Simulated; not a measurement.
# Na2Ho2Se4, r2SCAN +U: a self-consistent calculation at fixed positions

Program: an electronic-structure code (development build), plane waves with its own PAW datasets. The cell is a known structure type with other elements put in, at an estimated volume. It was generated, and needn't be a real material.

## Input

Lengths are in Å, energies in eV and positions fractional. Keys for the starting density, mixing and convergence are left out.

```yaml
crystal:
  lattice:
    - [1.97735658, 3.42488145, 0.0]
    - [-1.97735658, 3.42488145, 0.0]
    - [0.0, -4.56650136, 13.93078655]
  atoms:
    - { symbol: Na, position: [0.0, 0.0, 0.0] }
    - { symbol: Na, position: [0.0, 0.0, 0.5] }
    - { symbol: Ho, position: [0.5, 0.5, 0.25], spin: 4.0 }
    - { symbol: Ho, position: [0.5, 0.5, 0.75], spin: 4.0 }
    - { symbol: Se, position: [0.23958, 0.23958, 0.35937] }
    - { symbol: Se, position: [0.23958, 0.23958, 0.85937] }
    - { symbol: Se, position: [0.76042, 0.76042, 0.14063] }
    - { symbol: Se, position: [0.76042, 0.76042, 0.64063] }
kpoints:
  mp_grid: { grid: [5, 5, 2], shift: [0.0, 0.0, 0.5] }
magnetization:
  spin_polarized: true
scf:
  occupations: { method: fermi_dirac }
hamiltonian:
  pseudopotentials: { kind: paw }
  xc: r2scan
  hubbard:
    projectors: all-electron-ortho-atomic
    sites: [{ species: Ho, l: f, u_eff: 6.6 }]
basis:
  ecutwfc: 500
```

## Result

- Free energy: -47568.5012 eV per cell, -5946.0626 eV per atom (its zero depends on the PAW datasets)
- Energy extrapolated to zero smearing: -47568.5011 eV per cell
- Valence electrons: 124
- k-points at the start of the run: 25 (the crystal's symmetry wasn't imposed)
- Spin: collinear
- Total spin moment of the cell: about 8.0 μB

Electrons near each atom are the smooth valence density's integral over a sphere (radii in Å: Na 1.40, Ho 1.40, Se 1.40). The spheres may overlap, only waves up to 11 Å⁻¹ are summed, and the values aren't ionic charges. The spin moments are the program's own, from other spheres that don't overlap.

| Atom | Electrons | Spin moment, μB |
|---|---|---|
| Na 1 | 8.25 | 0.00 |
| Na 2 | 8.25 | 0.00 |
| Ho 3 | 18.82 | 4.01 |
| Ho 4 | 18.82 | 4.01 |
| Se 5 | 15.27 | -0.02 |
| Se 6 | 15.27 | -0.02 |
| Se 7 | 15.27 | -0.02 |
| Se 8 | 15.27 | -0.02 |

Long-wave Fourier components of the smooth valence density, as its integral over the cell times exp(-iG·r), in electrons:

| h k l | d, Å | Re | Im |
|---|---|---|---|
| 0 0 2 | 6.965 | -32.7 | 0.00 |
| 0 0 4 | 3.483 | -0.95 | 0.00 |
| 0 1 0 | 3.380 | -11.8 | 0.00 |
| 1 0 0 | 3.380 | -11.8 | 0.00 |
| 1 1 -2 | 3.380 | -11.8 | 0.00 |
| 1 1 0 | 3.255 | -3.89 | 0.00 |
| 0 1 -2 | 3.255 | -3.89 | 0.00 |
| 1 0 -2 | 3.255 | -3.89 | 0.00 |
| 0 1 2 | 2.864 | 80.0 | 0.00 |
| 1 0 2 | 2.864 | 80.0 | 0.00 |
| 1 1 -4 | 2.864 | 80.0 | 0.00 |
| 1 1 2 | 2.649 | 1.16 | 0.00 |
| 0 1 -4 | 2.649 | 1.16 | 0.00 |
| 1 0 -4 | 2.649 | 1.16 | 0.00 |

This state isn't known to be the ground state. An open f shell has many self-consistent states, and a run often ends in a higher one.
